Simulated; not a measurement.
# CsIO3, PBE: a self-consistent calculation at fixed positions

Program: an electronic-structure code (development build), plane waves with its own PAW datasets. The cell is a slab in vacuum. It was generated, and needn't be a real material.

## Input

Lengths are in Å, energies in eV and positions fractional. Keys for the starting density, mixing and convergence are left out.

```yaml
crystal:
  lattice:
    - [4.427075, 0.0, 0.0]
    - [0.025362, 4.344994, 0.0]
    - [0.0, 0.0, 14.418942]
  atoms:
    - { symbol: Cs, position: [0.317786, 0.305915, 0.238761] }
    - { symbol: I, position: [0.792943, 0.798249, 0.072553] }
    - { symbol: O, position: [0.383803, 0.809114, 0.078391] }
    - { symbol: O, position: [0.796929, 0.39524, 0.075262] }
    - { symbol: O, position: [0.8185, 0.764472, 0.268441] }
kpoints:
  mp_grid: { grid: [4, 4, 1], shift: [0.5, 0.0, 0.0] }
magnetization:
  spin_polarized: false
scf:
  occupations: { method: fermi_dirac }
  lower_state_search: "off"
hamiltonian:
  pseudopotentials: { kind: paw }
  xc: pbe
basis:
  ecutwfc: 420
```

## Result

- Free energy: -14879.5889 eV per cell, -2975.9178 eV per atom (its zero depends on the PAW datasets)
- Energy extrapolated to zero smearing: -14879.5029 eV per cell
- Valence electrons: 44
- k-points at the start of the run: 8
- Spin: not polarised

Electrons near each atom are the smooth valence density's integral over a sphere (radii in Å: Cs 1.40, I 1.40, O 0.95). The spheres may overlap, only waves up to 11 Å⁻¹ are summed, and the values aren't ionic charges.

| Atom | Electrons |
|---|---|
| Cs 1 | 6.70 |
| I 2 | 15.73 |
| O 3 | 5.70 |
| O 4 | 5.77 |
| O 5 | 5.30 |

Long-wave Fourier components of the smooth valence density, as its integral over the cell times exp(-iG·r), in electrons:

| h k l | d, Å | Re | Im |
|---|---|---|---|
| 0 0 1 | 14.419 | 25.2 | -27.2 |
| 0 0 2 | 7.210 | 2.89 | -21.1 |
| 0 0 3 | 4.806 | 4.70 | -12.9 |
| 1 0 0 | 4.427 | 1.04 | 13.8 |
| 0 1 0 | 4.345 | 0.23 | 14.1 |
| 1 0 1 | 4.232 | 6.57 | 10.7 |
| 1 0 -1 | 4.232 | -5.67 | 11.6 |
| 0 1 1 | 4.160 | 7.71 | 11.5 |
| 0 1 -1 | 4.160 | -5.51 | 10.4 |
| 1 0 2 | 3.772 | 8.70 | 7.50 |
| 1 0 -2 | 3.772 | -7.89 | 6.99 |
| 0 1 2 | 3.721 | 10.1 | 5.91 |
| 0 1 -2 | 3.721 | -6.53 | 7.29 |
| 0 0 4 | 3.605 | 2.23 | -21.2 |

This state isn't known to be the ground state.
